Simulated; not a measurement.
# Au4Cr2, PBEsol: a self-consistent calculation at fixed positions

Program: an electronic-structure code (development build), plane waves with its own PAW datasets. The cell is a known structure type with other elements put in, at an estimated volume. It was generated, and needn't be a real material.

## Input

Lengths are in Å, energies in eV and positions fractional. Keys for the starting density, mixing and convergence are left out.

```yaml
crystal:
  lattice:
    - [0.0, 3.62774, 3.62774]
    - [3.62774, 0.0, 3.62774]
    - [3.62774, 3.62774, 0.0]
  atoms:
    - { symbol: Au, position: [0.625, 0.625, 0.625] }
    - { symbol: Au, position: [0.125, 0.625, 0.625] }
    - { symbol: Au, position: [0.625, 0.625, 0.125] }
    - { symbol: Au, position: [0.625, 0.125, 0.625] }
    - { symbol: Cr, position: [0.0, 0.0, 0.0] }
    - { symbol: Cr, position: [0.25, 0.25, 0.25] }
kpoints:
  mp_grid: { grid: [4, 4, 4], shift: [0.0, 0.0, 0.0] }
magnetization:
  spin_polarized: false
scf:
  occupations: { method: fermi_dirac }
  lower_state_search: "off"
hamiltonian:
  pseudopotentials: { kind: paw }
  xc: pbesol
basis:
  ecutwfc: 420
```

## Result

- Free energy: -58720.9883 eV per cell, -9786.8314 eV per atom (its zero depends on the PAW datasets)
- Energy extrapolated to zero smearing: -58720.8317 eV per cell
- Valence electrons: 104
- k-points at the start of the run: 8
- Spin: not polarised

Electrons near each atom are the smooth valence density's integral over a sphere (radii in Å: Au 1.40, Cr 1.40). The spheres may overlap, only waves up to 11 Å⁻¹ are summed, and the values aren't ionic charges.

| Atom | Electrons |
|---|---|
| Au 1 | 18.33 |
| Au 2 | 18.33 |
| Au 3 | 18.33 |
| Au 4 | 18.33 |
| Cr 5 | 12.92 |
| Cr 6 | 12.92 |

Long-wave Fourier components of the smooth valence density, as its integral over the cell times exp(-iG·r), in electrons:

| h k l | d, Å | Re | Im |
|---|---|---|---|
| 0 1 0 | 4.189 | -9.52 | 9.52 |
| 1 0 0 | 4.189 | -9.52 | 9.52 |
| 0 0 1 | 4.189 | -9.52 | 9.52 |
| 1 1 1 | 4.189 | -9.52 | -9.52 |
| 1 -1 0 | 2.565 | 16.5 | 0.00 |
| 0 1 -1 | 2.565 | 16.5 | 0.00 |
| 1 0 -1 | 2.565 | 16.5 | 0.00 |
| 1 2 1 | 2.565 | 16.5 | 0.00 |
| 2 1 1 | 2.565 | 16.5 | 0.00 |
| 1 1 2 | 2.565 | 16.5 | 0.00 |
| 1 2 0 | 2.188 | 18.6 | 18.6 |
| 1 -1 1 | 2.188 | 18.6 | -18.6 |
| 1 -1 -1 | 2.188 | 18.6 | 18.6 |
| 2 1 0 | 2.188 | 18.6 | 18.6 |

This state isn't known to be the ground state.
